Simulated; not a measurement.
# Si2Hf2S2, PBE: a self-consistent calculation at fixed positions

Program: an electronic-structure code (development build), plane waves with its own PAW datasets. The cell is a known structure type with other elements put in, at an estimated volume. It was generated, and needn't be a real material.

## Input

Lengths are in Å, energies in eV and positions fractional. Keys for the starting density, mixing and convergence are left out.

```yaml
crystal:
  lattice:
    - [3.554665, 0.0, 0.0]
    - [0.0, 3.554665, 0.0]
    - [0.0, 0.0, 7.818294]
  atoms:
    - { symbol: Si, position: [0.0, 0.0, 0.0] }
    - { symbol: Si, position: [0.5, 0.5, 0.0] }
    - { symbol: Hf, position: [0.0, 0.5, 0.275] }
    - { symbol: Hf, position: [0.5, 0.0, 0.725] }
    - { symbol: S, position: [0.0, 0.5, 0.617] }
    - { symbol: S, position: [0.5, 0.0, 0.383] }
kpoints:
  mp_grid: { grid: [5, 5, 3], shift: [0.0, 0.0, 0.0] }
magnetization:
  spin_polarized: false
scf:
  occupations: { method: fermi_dirac }
  lower_state_search: "off"
hamiltonian:
  pseudopotentials: { kind: paw }
  xc: pbe
basis:
  ecutwfc: 420
```

## Result

- Free energy: -34525.1756 eV per cell, -5754.1959 eV per atom (its zero depends on the PAW datasets)
- Energy extrapolated to zero smearing: -34525.1426 eV per cell
- Valence electrons: 72
- k-points at the start of the run: 12
- Spin: not polarised

Electrons near each atom are the smooth valence density's integral over a sphere (radii in Å: Si 1.40, Hf 1.40, S 1.32). The spheres may overlap, only waves up to 11 Å⁻¹ are summed, and the values aren't ionic charges.

| Atom | Electrons |
|---|---|
| Si 1 | 3.65 |
| Si 2 | 3.65 |
| Hf 3 | 24.06 |
| Hf 4 | 24.06 |
| S 5 | 5.54 |
| S 6 | 5.54 |

Long-wave Fourier components of the smooth valence density, as its integral over the cell times exp(-iG·r), in electrons:

| h k l | d, Å | Re | Im |
|---|---|---|---|
| 0 0 1 | 7.818 | -8.72 | 0.00 |
| 0 0 2 | 3.909 | -33.7 | 0.00 |
| 0 1 1 | 3.236 | 0.00 | 32.0 |
| 0 1 -1 | 3.236 | 0.00 | -32.0 |
| 1 0 1 | 3.236 | 0.00 | -32.0 |
| 1 0 -1 | 3.236 | 0.00 | 32.0 |
| 0 1 2 | 2.630 | 0.00 | -5.62 |
| 0 1 -2 | 2.630 | 0.00 | 5.62 |
| 1 0 2 | 2.630 | 0.00 | 5.62 |
| 1 0 -2 | 2.630 | 0.00 | -5.62 |
| 0 0 3 | 2.606 | 17.6 | 0.00 |
| 1 1 0 | 2.514 | -33.0 | 0.00 |
| 1 -1 0 | 2.514 | -33.0 | 0.00 |
| 1 1 1 | 2.393 | 7.85 | 0.00 |

This state isn't known to be the ground state.
